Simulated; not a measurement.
# Si2Cu4S8Bi2, r2SCAN +U: a self-consistent calculation at fixed positions

Program: an electronic-structure code (development build), plane waves with its own PAW datasets. The cell is a known structure type with other elements put in, at an estimated volume. It was generated, and needn't be a real material.

## Input

Lengths are in Å, energies in eV and positions fractional. Keys for the starting density, mixing and convergence are left out.

```yaml
crystal:
  lattice:
    - [7.806199, 0.0, 0.0]
    - [0.0, 6.655812, 0.0]
    - [0.0, 0.0, 6.419572]
  atoms:
    - { symbol: Si, position: [0.0, 0.6667, 0.375] }
    - { symbol: Si, position: [0.5, 0.3333, 0.875] }
    - { symbol: Cu, position: [0.25, 0.1667, 0.375] }
    - { symbol: Cu, position: [0.25, 0.8333, 0.875] }
    - { symbol: Cu, position: [0.75, 0.1667, 0.375] }
    - { symbol: Cu, position: [0.75, 0.8333, 0.875] }
    - { symbol: S, position: [0.0, 0.6667, 0.0] }
    - { symbol: S, position: [0.5, 0.3333, 0.5] }
    - { symbol: S, position: [0.25, 0.1667, 0.0] }
    - { symbol: S, position: [0.25, 0.8333, 0.5] }
    - { symbol: S, position: [0.75, 0.1667, 0.0] }
    - { symbol: S, position: [0.75, 0.8333, 0.5] }
    - { symbol: S, position: [0.0, 0.3333, 0.5] }
    - { symbol: S, position: [0.5, 0.6667, 0.0] }
    - { symbol: Bi, position: [0.0, 0.3333, 0.875] }
    - { symbol: Bi, position: [0.5, 0.6667, 0.375] }
kpoints:
  mp_grid: { grid: [3, 3, 3], shift: [0.0, 0.5, 0.5] }
magnetization:
  spin_polarized: false
scf:
  occupations: { method: fermi_dirac }
  lower_state_search: "off"
hamiltonian:
  pseudopotentials: { kind: paw }
  xc: r2scan
  hubbard:
    projectors: all-electron-ortho-atomic
    sites: [{ species: Cu, l: d, u: 5.0, j: 0.92 }]
basis:
  ecutwfc: 500
```

## Result

- Free energy: -59869.0654 eV per cell, -3741.8166 eV per atom (its zero depends on the PAW datasets)
- Energy extrapolated to zero smearing: -59868.9867 eV per cell
- Valence electrons: 162
- k-points at the start of the run: 8
- Spin: not polarised

Electrons near each atom are the smooth valence density's integral over a sphere (radii in Å: Si 1.40, Cu 1.40, S 1.32, Bi 1.40). The spheres may overlap, only waves up to 11 Å⁻¹ are summed, and the values aren't ionic charges.

| Atom | Electrons |
|---|---|
| Si 1 | 3.14 |
| Si 2 | 3.14 |
| Cu 3 | 18.55 |
| Cu 4 | 18.55 |
| Cu 5 | 18.55 |
| Cu 6 | 18.55 |
| S 7 | 5.52 |
| S 8 | 5.52 |
| S 9 | 5.51 |
| S 10 | 5.51 |
| S 11 | 5.51 |
| S 12 | 5.51 |
| S 13 | 5.51 |
| S 14 | 5.51 |
| Bi 15 | 13.16 |
| Bi 16 | 13.16 |

Eigenvalues of the Hubbard occupation matrices (for one spin):

- Cu 3 3d: 0.98 0.99 0.99 0.99 0.99
- Cu 4 3d: 0.98 0.99 0.99 0.99 0.99
- Cu 5 3d: 0.98 0.99 0.99 0.99 0.99
- Cu 6 3d: 0.98 0.99 0.99 0.99 0.99

Long-wave Fourier components of the smooth valence density, as its integral over the cell times exp(-iG·r), in electrons:

| h k l | d, Å | Re | Im |
|---|---|---|---|
| 0 1 0 | 6.656 | 20.1 | 0.00 |
| 1 1 0 | 5.065 | 0.00 | -15.7 |
| 1 -1 0 | 5.065 | 0.00 | 15.7 |
| 1 0 1 | 4.958 | 12.7 | 12.7 |
| 1 0 -1 | 4.958 | 12.7 | -12.7 |
| 0 1 1 | 4.621 | -25.1 | 25.1 |
| 0 1 -1 | 4.621 | 25.1 | 25.1 |
| 1 1 1 | 3.976 | -5.83 | -5.83 |
| 1 1 -1 | 3.976 | -5.83 | 5.83 |
| 1 -1 1 | 3.976 | -5.83 | -5.83 |
| 1 -1 -1 | 3.976 | -5.83 | 5.83 |
| 2 0 0 | 3.903 | -41.2 | 0.00 |
| 2 1 0 | 3.367 | -53.3 | 0.00 |
| 2 -1 0 | 3.367 | -53.3 | 0.00 |

This state isn't known to be the ground state.
